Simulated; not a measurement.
# CeRh2Si2, revPBE: a self-consistent calculation at fixed positions

Program: an electronic-structure code (development build), plane waves with its own PAW datasets. The cell is a known structure type with other elements put in, at an estimated volume. It was generated, and needn't be a real material.

## Input

Lengths are in Å, energies in eV and positions fractional. Keys for the starting density, mixing and convergence are left out.

```yaml
crystal:
  lattice:
    - [0.0, 4.267844, 0.0]
    - [4.267844, 0.0, 0.0]
    - [2.133922, 2.133922, -4.861375]
  atoms:
    - { symbol: Ce, position: [0.0, 0.0, 0.0] }
    - { symbol: Rh, position: [0.75, 0.25, 0.5] }
    - { symbol: Rh, position: [0.25, 0.75, 0.5] }
    - { symbol: Si, position: [0.278, 0.278, 0.444] }
    - { symbol: Si, position: [0.722, 0.722, 0.556] }
kpoints:
  mp_grid: { grid: [5, 5, 4], shift: [0.5, 0.5, 0.5] }
magnetization:
  spin_polarized: false
scf:
  occupations: { method: gaussian, width: 0.2144 }
  lower_state_search: "off"
hamiltonian:
  pseudopotentials: { kind: paw }
  xc: revpbe
basis:
  ecutwfc: 420
```

## Result

- Free energy: -20673.6221 eV per cell, -4134.7244 eV per atom (its zero depends on the PAW datasets)
- Energy extrapolated to zero smearing: -20673.5067 eV per cell
- Valence electrons: 54
- k-points at the start of the run: 30
- Spin: not polarised

Electrons near each atom are the smooth valence density's integral over a sphere (radii in Å: Ce 1.40, Rh 1.40, Si 1.40). The spheres may overlap, only waves up to 11 Å⁻¹ are summed, and the values aren't ionic charges.

| Atom | Electrons |
|---|---|
| Ce 1 | 9.41 |
| Rh 2 | 17.20 |
| Rh 3 | 17.20 |
| Si 4 | 4.88 |
| Si 5 | 4.88 |

Long-wave Fourier components of the smooth valence density, as its integral over the cell times exp(-iG·r), in electrons:

| h k l | d, Å | Re | Im |
|---|---|---|---|
| 0 0 1 | 4.861 | -25.0 | 0.00 |
| 0 1 0 | 3.908 | 5.94 | 0.00 |
| 0 1 1 | 3.908 | 5.94 | 0.00 |
| 1 0 0 | 3.908 | 5.94 | 0.00 |
| 1 0 1 | 3.908 | 5.94 | 0.00 |
| 1 1 1 | 3.018 | -14.8 | 0.00 |
| 1 -1 0 | 3.018 | -14.8 | 0.00 |
| 0 1 2 | 2.581 | 3.87 | 0.00 |
| 0 1 -1 | 2.581 | 3.87 | 0.00 |
| 1 0 2 | 2.581 | 3.87 | 0.00 |
| 1 0 -1 | 2.581 | 3.87 | 0.00 |
| 1 1 0 | 2.564 | 20.7 | 0.00 |
| 1 1 2 | 2.564 | 20.7 | 0.00 |
| 1 -1 1 | 2.564 | 20.7 | 0.00 |

This state isn't known to be the ground state.
